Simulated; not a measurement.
# VIr2Tl, PBE with spin-orbit coupling: a self-consistent calculation at fixed positions

Program: an electronic-structure code (development build), plane waves with its own PAW datasets. The cell is a known structure type with other elements put in, then strained and with its atoms displaced. It was generated, and needn't be a real material.

## Input

Lengths are in Å, energies in eV and positions fractional. Keys for the starting density, mixing and convergence are left out.

```yaml
crystal:
  lattice:
    - [-0.008385, 3.197361, 3.2047]
    - [3.097988, 0.054394, 3.14192]
    - [3.15421, 3.190802, -0.001827]
  atoms:
    - { symbol: V, position: [0.513815, 0.553341, 0.433117] }
    - { symbol: Ir, position: [0.191239, 0.268148, 0.21886] }
    - { symbol: Ir, position: [0.680743, 0.753403, 0.76755] }
    - { symbol: Tl, position: [0.030242, 0.99736, 0.944512] }
kpoints:
  mp_grid: { grid: [5, 5, 5], shift: [0.0, 0.0, 0.5] }
magnetization:
  noncollinear: true
  spin_orbit: true
scf:
  occupations: { method: methfessel_paxton, width: 0.0336 }
hamiltonian:
  pseudopotentials: { kind: paw_fr }
  xc: pbe
basis:
  ecutwfc: 420
```

## Result

- Free energy: -38324.4659 eV per cell, -9581.1165 eV per atom (its zero depends on the PAW datasets)
- Energy extrapolated to zero smearing: -38324.4659 eV per cell
- Valence electrons: 60
- k-points at the start of the run: 63
- Spin: spinor wavefunctions, with every site's spin moment under 0.01 μB

Electrons near each atom are the smooth valence density's integral over a sphere (radii in Å: V 1.40, Ir 1.40, Tl 1.40). The spheres may overlap, only waves up to 11 Å⁻¹ are summed, and the values aren't ionic charges.

| Atom | Electrons |
|---|---|
| V 1 | 12.39 |
| Ir 2 | 16.11 |
| Ir 3 | 16.16 |
| Tl 4 | 11.89 |

Long-wave Fourier components of the smooth valence density, as its integral over the cell times exp(-iG·r), in electrons:

| h k l | d, Å | Re | Im |
|---|---|---|---|
| 1 0 0 | 3.675 | -1.98 | -1.02 |
| 0 0 1 | 3.665 | 2.79 | -0.88 |
| 1 1 1 | 3.662 | -2.88 | 0.84 |
| 0 1 0 | 3.579 | -1.71 | 3.29 |
| 1 1 0 | 3.173 | -4.68 | -11.8 |
| 1 0 1 | 3.166 | -3.41 | -5.01 |
| 0 1 1 | 3.130 | -5.36 | 3.86 |
| 2 1 1 | 2.264 | 21.1 | 9.18 |
| 1 0 -1 | 2.252 | 22.3 | -0.71 |
| 1 1 2 | 2.243 | 22.2 | 10.4 |
| 0 1 -1 | 2.220 | 22.1 | -7.28 |
| 1 -1 0 | 2.209 | 22.6 | 6.74 |
| 1 2 1 | 2.205 | 23.1 | 2.86 |
| 2 1 0 | 1.929 | -0.51 | 2.26 |

This state isn't known to be the ground state.
